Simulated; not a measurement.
# Ag3Bi3S6Se, a composed functional: a self-consistent calculation at fixed positions

Program: an electronic-structure code (development build), plane waves with its own PAW datasets. The cell is a crystal's, with a point defect. It was generated, and needn't be a real material.

## Input

Lengths are in Å, energies in eV and positions fractional. Keys for the starting density, mixing and convergence are left out.

```yaml
crystal:
  lattice:
    - [2.02394, 3.594471, -0.039235]
    - [-2.088348, 3.631658, -0.073542]
    - [0.160664, -0.304921, 19.325869]
  atoms:
    - { symbol: Ag, position: [0.023046, 0.934098, 0.997863] }
    - { symbol: Ag, position: [0.332733, 0.333973, 0.673999] }
    - { symbol: Ag, position: [0.65839, 0.666174, 0.327529] }
    - { symbol: Bi, position: [0.984907, 0.021333, 0.503176] }
    - { symbol: Bi, position: [0.364054, 0.325846, 0.163298] }
    - { symbol: Bi, position: [0.671088, 0.710411, 0.83241] }
    - { symbol: S, position: [0.994484, 0.995346, 0.24961] }
    - { symbol: S, position: [0.995017, 0.013916, 0.747437] }
    - { symbol: S, position: [0.375427, 0.309329, 0.927306] }
    - { symbol: S, position: [0.700412, 0.684115, 0.071887] }
    - { symbol: S, position: [0.371483, 0.283121, 0.396701] }
    - { symbol: S, position: [0.624923, 0.674218, 0.594713] }
    - { symbol: Se, position: [0.962847, 0.010623, 0.886842] }
kpoints:
  mp_grid: { grid: [5, 5, 1], shift: [0.5, 0.0, 0.0] }
magnetization:
  spin_polarized: false
scf:
  occupations: { method: methfessel_paxton, width: 0.1616 }
  lower_state_search: "off"
hamiltonian:
  pseudopotentials: { kind: paw }
  xc: { exchange: { slater: 0.43, b88: 0.57 }, correlation: pbe }
basis:
  ecutwfc: 420
```

## Result

- Free energy: -70017.4192 eV per cell, -5385.9553 eV per atom (its zero depends on the PAW datasets)
- Energy extrapolated to zero smearing: -70017.4209 eV per cell
- Valence electrons: 154
- k-points at the start of the run: 13
- Spin: not polarised

Electrons near each atom are the smooth valence density's integral over a sphere (radii in Å: Ag 1.40, Bi 1.40, S 1.32, Se 1.40). The spheres may overlap, only waves up to 11 Å⁻¹ are summed, and the values aren't ionic charges.

| Atom | Electrons |
|---|---|
| Ag 1 | 18.32 |
| Ag 2 | 17.87 |
| Ag 3 | 17.90 |
| Bi 4 | 12.52 |
| Bi 5 | 12.57 |
| Bi 6 | 13.00 |
| S 7 | 5.14 |
| S 8 | 5.23 |
| S 9 | 5.48 |
| S 10 | 5.18 |
| S 11 | 5.10 |
| S 12 | 5.10 |
| Se 13 | 15.91 |

Long-wave Fourier components of the smooth valence density, as its integral over the cell times exp(-iG·r), in electrons:

| h k l | d, Å | Re | Im |
|---|---|---|---|
| 0 0 1 | 19.317 | 14.5 | 10.9 |
| 0 0 2 | 9.658 | -0.67 | 14.9 |
| 0 0 3 | 6.439 | 11.0 | 12.3 |
| 0 0 4 | 4.829 | -9.15 | 3.03 |
| 0 0 5 | 3.863 | -14.6 | -1.08 |
| 1 1 0 | 3.611 | 11.0 | 7.74 |
| 0 1 0 | 3.600 | 15.2 | 3.95 |
| 1 1 -1 | 3.570 | 22.2 | 2.75 |
| 0 1 -1 | 3.558 | 8.80 | -2.84 |
| 1 0 0 | 3.546 | 8.21 | 3.39 |
| 1 1 1 | 3.530 | 4.23 | 13.9 |
| 0 1 1 | 3.521 | 22.2 | 15.7 |
| 1 0 -1 | 3.489 | 9.47 | -8.83 |
| 1 0 1 | 3.487 | 21.8 | 9.68 |

This state isn't known to be the ground state.
